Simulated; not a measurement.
# BaAg2, r2SCAN: a self-consistent calculation at fixed positions

Program: an electronic-structure code (development build), plane waves with its own PAW datasets. The cell is a known structure type with other elements put in, at an estimated volume. It was generated, and needn't be a real material.

## Input

Lengths are in Å, energies in eV and positions fractional. Keys for the starting density, mixing and convergence are left out.

```yaml
crystal:
  lattice:
    - [4.814599, 0.0, 0.0]
    - [-2.4073, 4.169569, 0.0]
    - [0.0, 0.0, 4.128088]
  atoms:
    - { symbol: Ba, position: [0.0, 0.0, 0.0] }
    - { symbol: Ag, position: [0.3333, 0.6667, 0.5] }
    - { symbol: Ag, position: [0.6666, 0.3333, 0.5] }
kpoints:
  mp_grid: { grid: [4, 4, 4], shift: [0.0, 0.0, 0.0] }
magnetization:
  spin_polarized: false
scf:
  occupations: { method: fermi_dirac }
  lower_state_search: "off"
hamiltonian:
  pseudopotentials: { kind: paw }
  xc: r2scan
basis:
  ecutwfc: 500
```

## Result

- Free energy: -21173.1625 eV per cell, -7057.7208 eV per atom (its zero depends on the PAW datasets)
- Energy extrapolated to zero smearing: -21173.1442 eV per cell
- Valence electrons: 48
- k-points at the start of the run: 21
- Spin: not polarised

Electrons near each atom are the smooth valence density's integral over a sphere (radii in Å: Ba 1.40, Ag 1.40). The spheres may overlap, only waves up to 11 Å⁻¹ are summed, and the values aren't ionic charges.

| Atom | Electrons |
|---|---|
| Ba 1 | 7.37 |
| Ag 2 | 18.12 |
| Ag 3 | 18.12 |

Long-wave Fourier components of the smooth valence density, as the integral over the cell of the density times exp(-iG·r), in electrons:

| h k l | d, Å | Re | Im |
|---|---|---|---|
| 0 1 0 | 4.170 | -9.84 | 0.00 |
| 1 0 0 | 4.170 | -9.85 | 0.00 |
| 1 -1 0 | 4.170 | -9.85 | 0.00 |
| 0 0 1 | 4.128 | -25.0 | 0.00 |
| 0 1 1 | 2.934 | 15.7 | 0.00 |
| 0 1 -1 | 2.934 | 15.7 | 0.00 |
| 1 0 1 | 2.934 | 15.7 | 0.00 |
| 1 0 -1 | 2.934 | 15.7 | 0.00 |
| 1 -1 1 | 2.934 | 15.7 | 0.00 |
| 1 -1 -1 | 2.934 | 15.7 | 0.00 |
| 1 1 0 | 2.407 | 22.8 | 0.01 |
| 1 -2 0 | 2.407 | 22.8 | 0.01 |
| 2 -1 0 | 2.407 | 22.8 | 0.01 |
| 0 2 0 | 2.085 | -7.67 | 0.00 |

This state isn't known to be the ground state.
